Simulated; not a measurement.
# Zn4Pd2O8, r2SCAN: a self-consistent calculation at fixed positions

Program: an electronic-structure code (development build), plane waves with its own PAW datasets. The cell is a slab in vacuum. It was generated, and needn't be a real material.

## Input

Lengths are in Å, energies in eV and positions fractional. Keys for the starting density, mixing and convergence are left out.

```yaml
crystal:
  lattice:
    - [5.98118, 0.0, 0.0]
    - [2.964855, 5.27667, 0.0]
    - [0.0, 0.0, 20.78826897]
  atoms:
    - { symbol: Zn, position: [0.791167, 0.788051, 0.59111555] }
    - { symbol: Zn, position: [0.284731, 0.801198, 0.58671585] }
    - { symbol: Zn, position: [0.608961, 0.633207, 0.46806504] }
    - { symbol: Zn, position: [0.773172, 0.305556, 0.58691019] }
    - { symbol: Pd, position: [0.950499, 0.972239, 0.43850044], spin: 1.0 }
    - { symbol: Pd, position: [0.28892, 0.288035, 0.49978978], spin: 1.0 }
    - { symbol: O, position: [0.455357, 0.458812, 0.52999252] }
    - { symbol: O, position: [0.282635, 0.797249, 0.40888445] }
    - { symbol: O, position: [0.302051, 0.29399, 0.41225267] }
    - { symbol: O, position: [0.792618, 0.301972, 0.41173038] }
    - { symbol: O, position: [0.944646, 0.46773, 0.52881341] }
    - { symbol: O, position: [0.790072, 0.79595, 0.4118724] }
    - { symbol: O, position: [0.452009, 0.965356, 0.52954124] }
    - { symbol: O, position: [0.947537, 0.975188, 0.53207698] }
kpoints:
  mp_grid: { grid: [4, 4, 1], shift: [0.5, 0.5, 0.0] }
magnetization:
  spin_polarized: true
scf:
  occupations: { method: fermi_dirac, width: 0.1215 }
hamiltonian:
  pseudopotentials: { kind: paw }
  xc: r2scan
efield:
  axis: 3
  dipole_correction: true
  amplitude: 0.078
basis:
  ecutwfc: 500
```

## Result

- Free energy: -31802.4578 eV per cell, -2271.6041 eV per atom (its zero depends on the PAW datasets)
- Energy extrapolated to zero smearing: -31802.2848 eV per cell
- Valence electrons: 132
- k-points at the start of the run: 8
- Spin: collinear
- Total spin moment of the cell: about -1.5 μB

Electrons near each atom are the smooth valence density's integral over a sphere (radii in Å: Zn 1.40, Pd 1.40, O 0.95). The spheres may overlap, only waves up to 11 Å⁻¹ are summed, and the values aren't ionic charges. The spin moments are the program's own, from other spheres that don't overlap.

| Atom | Electrons | Spin moment, μB |
|---|---|---|
| Zn 1 | 11.05 | 0.00 |
| Zn 2 | 11.14 | 0.00 |
| Zn 3 | 11.35 | 0.00 |
| Zn 4 | 11.22 | 0.00 |
| Pd 5 | 18.07 | -0.05 |
| Pd 6 | 18.27 | -0.32 |
| O 7 | 5.72 | 0.03 |
| O 8 | 5.53 | -0.04 |
| O 9 | 5.38 | -0.87 |
| O 10 | 5.54 | -0.04 |
| O 11 | 5.68 | 0.01 |
| O 12 | 5.53 | -0.03 |
| O 13 | 5.73 | 0.04 |
| O 14 | 5.66 | -0.01 |

Long-wave Fourier components of the smooth valence density, as its integral over the cell times exp(-iG·r), in electrons:

| h k l | d, Å | Re | Im |
|---|---|---|---|
| 0 0 1 | 20.788 | -120 | 1.35 |
| 0 0 2 | 10.394 | 87.4 | -1.86 |
| 0 0 3 | 6.929 | -45.5 | 1.34 |
| 0 1 0 | 5.277 | 6.56 | 5.39 |
| 1 0 0 | 5.214 | 4.41 | 7.22 |
| 0 0 4 | 5.197 | 6.48 | -0.23 |
| 1 1 0 | 5.193 | 9.61 | -1.56 |
| 0 1 1 | 5.114 | -7.98 | -6.19 |
| 0 1 -1 | 5.114 | -2.35 | -0.51 |
| 1 0 1 | 5.058 | -5.80 | -7.77 |
| 1 0 -1 | 5.058 | -0.52 | -2.49 |
| 1 1 1 | 5.038 | -4.08 | 0.51 |
| 1 1 -1 | 5.038 | -10.5 | 1.88 |
| 0 1 2 | 4.705 | 5.50 | 3.13 |

This state isn't known to be the ground state.
